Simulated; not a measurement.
# K3In2P2O5, r2SCAN: a self-consistent calculation at fixed positions

Program: an electronic-structure code (development build), plane waves with its own PAW datasets. The cell is a known structure type with other elements put in, at an estimated volume. It was generated, and needn't be a real material.

## Input

Lengths are in Å, energies in eV and positions fractional. Keys for the starting density, mixing and convergence are left out.

```yaml
crystal:
  lattice:
    - [0.0, 4.065858, 0.0]
    - [4.065858, 0.0, 0.0]
    - [2.032929, 2.032929, -12.354106]
  atoms:
    - { symbol: K, position: [0.5, 0.5, 0.0] }
    - { symbol: K, position: [0.3448, 0.3448, 0.3104] }
    - { symbol: K, position: [0.6552, 0.6552, 0.6896] }
    - { symbol: In, position: [0.0794, 0.0794, 0.8412] }
    - { symbol: In, position: [0.9206, 0.9206, 0.1588] }
    - { symbol: P, position: [0.2048, 0.2048, 0.5904] }
    - { symbol: P, position: [0.7952, 0.7952, 0.4096] }
    - { symbol: O, position: [0.5896, 0.0896, 0.8208] }
    - { symbol: O, position: [0.0896, 0.5896, 0.8208] }
    - { symbol: O, position: [0.4104, 0.9104, 0.1792] }
    - { symbol: O, position: [0.9104, 0.4104, 0.1792] }
    - { symbol: O, position: [0.0, 0.0, 0.0] }
kpoints:
  mp_grid: { grid: [5, 5, 2], shift: [0.5, 0.5, 0.5] }
magnetization:
  spin_polarized: false
scf:
  occupations: { method: fermi_dirac }
  lower_state_search: "off"
hamiltonian:
  pseudopotentials: { kind: paw }
  xc: r2scan
basis:
  ecutwfc: 500
```

## Result

- Free energy: -20206.1554 eV per cell, -1683.8463 eV per atom (its zero depends on the PAW datasets)
- Energy extrapolated to zero smearing: -20205.9791 eV per cell
- Valence electrons: 93
- k-points at the start of the run: 15
- Spin: not polarised

Electrons near each atom are the smooth valence density's integral over a sphere (radii in Å: K 1.40, In 1.40, P 1.39, O 0.95). The spheres may overlap, only waves up to 11 Å⁻¹ are summed, and the values aren't ionic charges.

| Atom | Electrons |
|---|---|
| K 1 | 7.87 |
| K 2 | 7.98 |
| K 3 | 7.98 |
| In 4 | 12.04 |
| In 5 | 12.04 |
| P 6 | 3.82 |
| P 7 | 3.82 |
| O 8 | 5.66 |
| O 9 | 5.66 |
| O 10 | 5.66 |
| O 11 | 5.66 |
| O 12 | 5.75 |

Long-wave Fourier components of the smooth valence density, as its integral over the cell times exp(-iG·r), in electrons:

| h k l | d, Å | Re | Im |
|---|---|---|---|
| 0 0 1 | 12.354 | 24.0 | 0.00 |
| 0 0 2 | 6.177 | -17.9 | 0.00 |
| 0 0 3 | 4.118 | -15.0 | 0.00 |
| 0 1 0 | 4.012 | 9.44 | 0.00 |
| 0 1 1 | 4.012 | 9.44 | 0.00 |
| 1 0 0 | 4.012 | 9.44 | 0.00 |
| 1 0 1 | 4.012 | 9.44 | 0.00 |
| 0 1 2 | 3.646 | 8.47 | 0.00 |
| 0 1 -1 | 3.646 | 8.47 | 0.00 |
| 1 0 2 | 3.646 | 8.47 | 0.00 |
| 1 0 -1 | 3.646 | 8.47 | 0.00 |
| 0 1 3 | 3.140 | -11.1 | 0.00 |
| 0 1 -2 | 3.140 | -11.1 | 0.00 |
| 1 0 3 | 3.140 | -11.1 | 0.00 |

This state isn't known to be the ground state.
